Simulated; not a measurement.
# Ti2N2Br2NaScTe2, PBE: a self-consistent calculation at fixed positions

Program: an electronic-structure code (development build), plane waves with its own PAW datasets. The cell is a stack of two films. It was generated, and needn't be a real material.

## Input

Lengths are in Å, energies in eV and positions fractional. Keys for the starting density, mixing and convergence are left out.

```yaml
crystal:
  lattice:
    - [7.765578, -0.064673, -0.097887]
    - [-0.571821, 3.831664, 0.024689]
    - [-0.095186, 0.035297, 7.605123]
  atoms:
    - { symbol: Ti, position: [0.466349, 0.335583, 0.327065] }
    - { symbol: Ti, position: [0.322328, 0.773622, 0.096172] }
    - { symbol: "N", position: [0.315797, 0.276676, 0.111634] }
    - { symbol: "N", position: [0.407274, 0.847873, 0.327012] }
    - { symbol: Br, position: [0.70471, 0.332928, 0.125801] }
    - { symbol: Br, position: [0.044594, 0.801787, 0.339758] }
    - { symbol: Na, position: [0.379408, 0.603229, 0.746215] }
    - { symbol: Sc, position: [0.873931, 0.407888, 0.533667] }
    - { symbol: Te, position: [0.102159, 0.046889, 0.626831] }
    - { symbol: Te, position: [0.683477, 0.276948, 0.868659] }
kpoints:
  mp_grid: { grid: [3, 5, 3], shift: [0.5, 0.5, 0.0] }
magnetization:
  spin_polarized: false
scf:
  occupations: { method: gaussian, width: 0.0355 }
  lower_state_search: "off"
hamiltonian:
  pseudopotentials: { kind: paw }
  xc: pbe
total_charge: 2
basis:
  ecutwfc: 420
```

## Result

- Free energy: -28928.9274 eV per cell, -2892.8927 eV per atom (its zero depends on the PAW datasets)
- Energy extrapolated to zero smearing: -28928.9235 eV per cell
- Valence electrons: 98
- k-points at the start of the run: 23
- Spin: not polarised

Electrons near each atom are the smooth valence density's integral over a sphere (radii in Å: Ti 1.40, N 1.02, Br 1.40, Na 1.40, Sc 1.40, Te 1.40). The spheres may overlap, only waves up to 11 Å⁻¹ are summed, and the values aren't ionic charges.

| Atom | Electrons |
|---|---|
| Ti 1 | 11.40 |
| Ti 2 | 11.49 |
| N 3 | 4.89 |
| N 4 | 4.91 |
| Br 5 | 6.81 |
| Br 6 | 6.25 |
| Na 7 | 8.28 |
| Sc 8 | 9.66 |
| Te 9 | 14.27 |
| Te 10 | 14.62 |

Long-wave Fourier components of the smooth valence density, as its integral over the cell times exp(-iG·r), in electrons:

| h k l | d, Å | Re | Im |
|---|---|---|---|
| 1 0 0 | 7.669 | -10.6 | -9.08 |
| 0 0 1 | 7.603 | -3.74 | -0.96 |
| 1 0 -1 | 5.464 | -10.9 | -7.89 |
| 1 0 1 | 5.337 | -27.9 | 15.2 |
| 2 0 0 | 3.835 | -2.37 | 8.29 |
| 0 1 0 | 3.827 | -5.31 | -13.4 |
| 0 0 2 | 3.801 | -7.14 | -5.50 |
| 1 -1 0 | 3.659 | -9.14 | -13.7 |
| 2 0 -1 | 3.457 | -33.6 | 5.03 |
| 1 0 -2 | 3.438 | 30.1 | 22.7 |
| 0 1 1 | 3.431 | 2.92 | 0.72 |
| 0 1 -1 | 3.406 | -8.43 | -0.75 |
| 2 0 1 | 3.392 | -7.41 | -7.59 |
| 1 0 2 | 3.375 | -3.65 | -6.58 |

This state isn't known to be the ground state.
